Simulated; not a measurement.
# Sn4Gd3Cu4, PBE: a self-consistent calculation at fixed positions

Program: an electronic-structure code (development build), plane waves with its own PAW datasets. The cell is a crystal's, with a point defect. It was generated, and needn't be a real material.

## Input

Lengths are in Å, energies in eV and positions fractional. Keys for the starting density, mixing and convergence are left out.

```yaml
crystal:
  lattice:
    - [0.032436, 0.025235, 4.337386]
    - [-0.144403, -6.93965, -0.039179]
    - [7.647305, 3.610393, -2.095683]
  atoms:
    - { symbol: Sn, position: [0.508977, 0.795078, 0.995162] }
    - { symbol: Gd, position: [0.501362, 0.207876, 0.999653] }
    - { symbol: Cu, position: [0.313683, 0.142895, 0.649773] }
    - { symbol: Cu, position: [0.668242, 0.847854, 0.326677] }
    - { symbol: Cu, position: [0.327139, 0.507552, 0.659277] }
    - { symbol: Cu, position: [0.666319, 0.486329, 0.334068] }
    - { symbol: Sn, position: [0.994155, 0.489659, 0.991438] }
    - { symbol: Gd, position: [0.117963, 0.132662, 0.251734] }
    - { symbol: Gd, position: [0.87143, 0.863811, 0.733975] }
    - { symbol: Sn, position: [0.195854, 0.71453, 0.423013] }
    - { symbol: Sn, position: [0.787788, 0.292141, 0.568526] }
kpoints:
  mp_grid: { grid: [4, 3, 3], shift: [0.0, 0.5, 0.0] }
magnetization:
  spin_polarized: false
scf:
  occupations: { method: fermi_dirac }
  lower_state_search: "off"
hamiltonian:
  pseudopotentials: { kind: paw }
  xc: pbe
basis:
  ecutwfc: 420
```

## Result

- Free energy: -78575.0200 eV per cell, -7143.1836 eV per atom (its zero depends on the PAW datasets)
- Energy extrapolated to zero smearing: -78573.8000 eV per cell
- Valence electrons: 186
- k-points at the start of the run: 19
- Spin: not polarised

Electrons near each atom are the smooth valence density's integral over a sphere (radii in Å: Sn 1.40, Gd 1.40, Cu 1.40). The spheres may overlap, only waves up to 11 Å⁻¹ are summed, and the values aren't ionic charges.

| Atom | Electrons |
|---|---|
| Sn 1 | 12.45 |
| Gd 2 | 16.14 |
| Cu 3 | 18.59 |
| Cu 4 | 18.55 |
| Cu 5 | 18.63 |
| Cu 6 | 18.66 |
| Sn 7 | 12.28 |
| Gd 8 | 15.92 |
| Gd 9 | 15.91 |
| Sn 10 | 12.42 |
| Sn 11 | 12.43 |

Long-wave Fourier components of the smooth valence density, as the integral over the cell of the density times exp(-iG·r), in electrons:

| h k l | d, Å | Re | Im |
|---|---|---|---|
| 0 0 1 | 7.586 | -21.0 | -1.40 |
| 0 1 -1 | 6.407 | -2.16 | -2.60 |
| 0 1 0 | 6.212 | -3.91 | -3.88 |
| 1 0 0 | 4.186 | -18.9 | 0.86 |
| 0 1 -2 | 4.168 | 17.5 | -4.09 |
| 1 0 -1 | 4.154 | -26.0 | 1.06 |
| 0 1 1 | 4.009 | 15.5 | -3.18 |
| 0 0 2 | 3.793 | -9.47 | -2.61 |
| 1 -1 0 | 3.695 | 18.1 | -2.65 |
| 1 1 -1 | 3.659 | 14.5 | 2.81 |
| 0 2 -1 | 3.467 | -7.01 | -1.85 |
| 1 -1 1 | 3.367 | -12.9 | -0.14 |
| 1 0 1 | 3.315 | 20.3 | 4.08 |
| 1 1 -2 | 3.308 | -12.1 | 1.55 |

This state isn't known to be the ground state. Spin polarisation was switched off, and a magnetic state may lie much lower.
